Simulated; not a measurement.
# Ru4Co4, PBE: a self-consistent calculation at fixed positions

Program: an electronic-structure code (development build), plane waves with its own PAW datasets. The cell is disordered. It was generated, and needn't be a real material.

## Input

Lengths are in Å, energies in eV and positions fractional. Keys for the starting density, mixing and convergence are left out.

```yaml
crystal:
  lattice:
    - [5.965129, 0.112713, 0.059752]
    - [0.123547, 4.640115, 0.615505]
    - [0.494079, -0.178185, 4.000728]
  atoms:
    - { symbol: Ru, position: [0.846772, 0.688939, 0.077412] }
    - { symbol: Ru, position: [0.031515, 0.139874, 0.126945] }
    - { symbol: Ru, position: [0.832295, 0.341306, 0.647919] }
    - { symbol: Ru, position: [0.156703, 0.674597, 0.460295] }
    - { symbol: Co, position: [0.347262, 0.422735, 0.913576] }
    - { symbol: Co, position: [0.408717, 0.888743, 0.968643] }
    - { symbol: Co, position: [0.298675, 0.142483, 0.504156] }
    - { symbol: Co, position: [0.632457, 0.260073, 0.202669] }
kpoints:
  mp_grid: { grid: [3, 4, 5], shift: [0.5, 0.5, 0.0] }
magnetization:
  spin_polarized: false
scf:
  occupations: { method: fermi_dirac }
  lower_state_search: "off"
hamiltonian:
  pseudopotentials: { kind: paw }
  xc: pbe
basis:
  ecutwfc: 420
```

## Result

- Free energy: -44013.2568 eV per cell, -5501.6571 eV per atom (its zero depends on the PAW datasets)
- Energy extrapolated to zero smearing: -44013.0023 eV per cell
- Valence electrons: 132
- k-points at the start of the run: 30
- Spin: not polarised

Electrons near each atom are the smooth valence density's integral over a sphere (radii in Å: Ru 1.40, Co 1.39). The spheres may overlap, only waves up to 11 Å⁻¹ are summed, and the values aren't ionic charges.

| Atom | Electrons |
|---|---|
| Ru 1 | 15.24 |
| Ru 2 | 15.64 |
| Ru 3 | 15.39 |
| Ru 4 | 15.33 |
| Co 5 | 17.14 |
| Co 6 | 16.85 |
| Co 7 | 17.26 |
| Co 8 | 17.26 |

Long-wave Fourier components of the smooth valence density, as its integral over the cell times exp(-iG·r), in electrons:

| h k l | d, Å | Re | Im |
|---|---|---|---|
| 1 0 0 | 5.911 | -1.16 | -15.4 |
| 0 1 0 | 4.661 | -2.84 | -21.1 |
| 0 0 1 | 3.986 | 16.1 | -10.5 |
| 1 1 0 | 3.724 | 0.67 | -3.50 |
| 1 -1 0 | 3.599 | -10.7 | -17.4 |
| 1 0 1 | 3.520 | -2.58 | 3.31 |
| 0 1 1 | 3.164 | -2.31 | -0.60 |
| 1 0 -1 | 3.124 | -21.6 | 12.7 |
| 2 0 0 | 2.955 | -13.5 | 22.5 |
| 1 1 1 | 2.948 | 7.43 | -7.29 |
| 0 1 -1 | 2.910 | 3.04 | 16.6 |
| 1 -1 1 | 2.688 | 0.42 | 11.4 |
| 1 -1 -1 | 2.655 | 20.7 | 12.4 |
| 1 1 -1 | 2.540 | -5.49 | 5.15 |

This state isn't known to be the ground state.
